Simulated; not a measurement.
# Ba2Ir2Cu2N6, PBE: a self-consistent calculation at fixed positions

Program: an electronic-structure code (development build), plane waves with its own PAW datasets. The cell is a known structure type with other elements put in, then strained and with its atoms displaced. It was generated, and needn't be a real material.

## Input

Lengths are in Å, energies in eV and positions fractional. Keys for the starting density, mixing and convergence are left out.

```yaml
crystal:
  lattice:
    - [3.371311, 0.001698, -0.000341]
    - [1.682836, -5.588498, -0.003363]
    - [0.000869, -0.004904, -8.59711]
  atoms:
    - { symbol: Ba, position: [0.766501, 0.509694, 0.770125] }
    - { symbol: Ba, position: [0.24816, 0.488685, 0.244228] }
    - { symbol: Ir, position: [0.003952, 0.976769, 0.990442] }
    - { symbol: Ir, position: [0.067616, 0.002237, 0.507462] }
    - { symbol: Cu, position: [0.497954, 0.036861, 0.775443] }
    - { symbol: Cu, position: [0.557197, 0.933218, 0.249912] }
    - { symbol: "N", position: [0.379876, 0.287101, 0.935889] }
    - { symbol: "N", position: [0.67129, 0.719144, 0.440756] }
    - { symbol: "N", position: [0.632904, 0.726351, 0.062598] }
    - { symbol: "N", position: [0.392669, 0.251071, 0.571633] }
    - { symbol: "N", position: [0.004213, 0.89201, 0.74861] }
    - { symbol: "N", position: [0.873417, 0.165831, 0.245119] }
kpoints:
  mp_grid: { grid: [6, 3, 2], shift: [0.5, 0.5, 0.5] }
magnetization:
  spin_polarized: false
scf:
  occupations: { method: fermi_dirac }
  lower_state_search: "off"
hamiltonian:
  pseudopotentials: { kind: paw }
  xc: pbe
basis:
  ecutwfc: 420
```

## Result

- Free energy: -51315.3624 eV per cell, -4276.2802 eV per atom (its zero depends on the PAW datasets)
- Energy extrapolated to zero smearing: -51315.2117 eV per cell
- Valence electrons: 122
- k-points at the start of the run: 18
- Spin: not polarised

Electrons near each atom are the smooth valence density's integral over a sphere (radii in Å: Ba 1.40, Ir 1.40, Cu 1.40, N 1.02). The spheres may overlap, only waves up to 11 Å⁻¹ are summed, and the values aren't ionic charges.

| Atom | Electrons |
|---|---|
| Ba 1 | 7.56 |
| Ba 2 | 7.59 |
| Ir 3 | 15.82 |
| Ir 4 | 15.70 |
| Cu 5 | 19.86 |
| Cu 6 | 19.12 |
| N 7 | 4.64 |
| N 8 | 4.57 |
| N 9 | 4.66 |
| N 10 | 4.60 |
| N 11 | 5.01 |
| N 12 | 4.67 |

Long-wave Fourier components of the smooth valence density, as its integral over the cell times exp(-iG·r), in electrons:

| h k l | d, Å | Re | Im |
|---|---|---|---|
| 0 0 1 | 8.597 | 4.47 | 1.72 |
| 0 1 0 | 5.589 | 50.0 | 3.80 |
| 0 1 1 | 4.689 | 10.8 | 4.95 |
| 0 1 -1 | 4.684 | -9.18 | -2.17 |
| 0 0 2 | 4.299 | -14.6 | 5.81 |
| 0 1 2 | 3.409 | -3.64 | 3.26 |
| 0 1 -2 | 3.405 | -4.66 | -3.44 |
| 1 0 0 | 3.229 | -11.8 | 4.01 |
| 1 1 0 | 3.227 | -13.2 | 1.36 |
| 1 0 -1 | 3.023 | -6.82 | 2.52 |
| 1 0 1 | 3.022 | 3.10 | 4.45 |
| 1 1 1 | 3.022 | -4.63 | 6.35 |
| 1 1 -1 | 3.021 | 3.36 | 4.62 |
| 0 0 3 | 2.866 | -8.07 | 5.16 |

This state isn't known to be the ground state.
